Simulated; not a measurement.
# Ti4N4Br4, r2SCAN: a self-consistent calculation at fixed positions

Program: an electronic-structure code (development build), plane waves with its own PAW datasets. The cell is a slab in vacuum. It was generated, and needn't be a real material.

## Input

Lengths are in Å, energies in eV and positions fractional. Keys for the starting density, mixing and convergence are left out.

```yaml
crystal:
  lattice:
    - [5.45486, 0.0, 0.0]
    - [-2.466731, 8.784897, 0.0]
    - [0.0, 0.0, 21.30509462]
  atoms:
    - { symbol: Ti, position: [0.789924, 0.962814, 0.45627461] }
    - { symbol: Ti, position: [0.413966, 0.066048, 0.56410643] }
    - { symbol: Ti, position: [0.346236, 0.11278, 0.4302221] }
    - { symbol: Ti, position: [0.980431, 0.204564, 0.54229321] }
    - { symbol: "N", position: [0.659702, 0.125897, 0.49422887] }
    - { symbol: "N", position: [0.264772, 0.214051, 0.60103439] }
    - { symbol: "N", position: [0.445754, 0.962383, 0.39896561] }
    - { symbol: "N", position: [0.105759, 0.038149, 0.50483108] }
    - { symbol: Br, position: [0.87428, 0.705398, 0.4178978] }
    - { symbol: Br, position: [0.495462, 0.784295, 0.53373201] }
    - { symbol: Br, position: [0.270919, 0.399143, 0.46085093] }
    - { symbol: Br, position: [0.893264, 0.492388, 0.57230596] }
kpoints:
  mp_grid: { grid: [4, 2, 1], shift: [0.0, 0.5, 0.0] }
magnetization:
  spin_polarized: false
scf:
  occupations: { method: fermi_dirac }
  lower_state_search: "off"
hamiltonian:
  pseudopotentials: { kind: paw }
  xc: r2scan
efield:
  axis: 3
  dipole_correction: true
  amplitude: 0.031
basis:
  ecutwfc: 500
```

## Result

- Free energy: -22736.5995 eV per cell, -1894.7166 eV per atom (its zero depends on the PAW datasets)
- Energy extrapolated to zero smearing: -22736.5653 eV per cell
- Valence electrons: 96
- k-points at the start of the run: 4
- Spin: not polarised

Electrons near each atom are the smooth valence density's integral over a sphere (radii in Å: Ti 1.40, N 1.02, Br 1.40). The spheres may overlap, only waves up to 11 Å⁻¹ are summed, and the values aren't ionic charges.

| Atom | Electrons |
|---|---|
| Ti 1 | 11.10 |
| Ti 2 | 11.21 |
| Ti 3 | 11.48 |
| Ti 4 | 11.23 |
| N 5 | 5.00 |
| N 6 | 4.69 |
| N 7 | 4.78 |
| N 8 | 5.00 |
| Br 9 | 6.00 |
| Br 10 | 6.04 |
| Br 11 | 6.04 |
| Br 12 | 5.97 |

Long-wave Fourier components of the smooth valence density, as the integral over the cell of the density times exp(-iG·r), in electrons:

| h k l | d, Å | Re | Im |
|---|---|---|---|
| 0 0 1 | 21.305 | -87.9 | -1.12 |
| 0 0 2 | 10.652 | 66.3 | 1.64 |
| 0 1 0 | 8.785 | 33.9 | -19.3 |
| 0 1 1 | 8.122 | -24.8 | 13.7 |
| 0 1 -1 | 8.122 | -38.2 | 22.4 |
| 0 0 3 | 7.102 | -38.2 | -1.25 |
| 0 1 2 | 6.777 | 14.1 | -7.40 |
| 0 1 -2 | 6.777 | 35.8 | -21.6 |
| 0 1 3 | 5.523 | -4.99 | 2.21 |
| 0 1 -3 | 5.523 | -27.5 | 17.0 |
| 0 0 4 | 5.326 | 11.5 | 0.13 |
| 1 0 0 | 5.252 | -3.41 | -5.77 |
| 1 -1 0 | 5.164 | 1.64 | -1.17 |
| 1 0 1 | 5.099 | 4.54 | 7.09 |

This state isn't known to be the ground state.
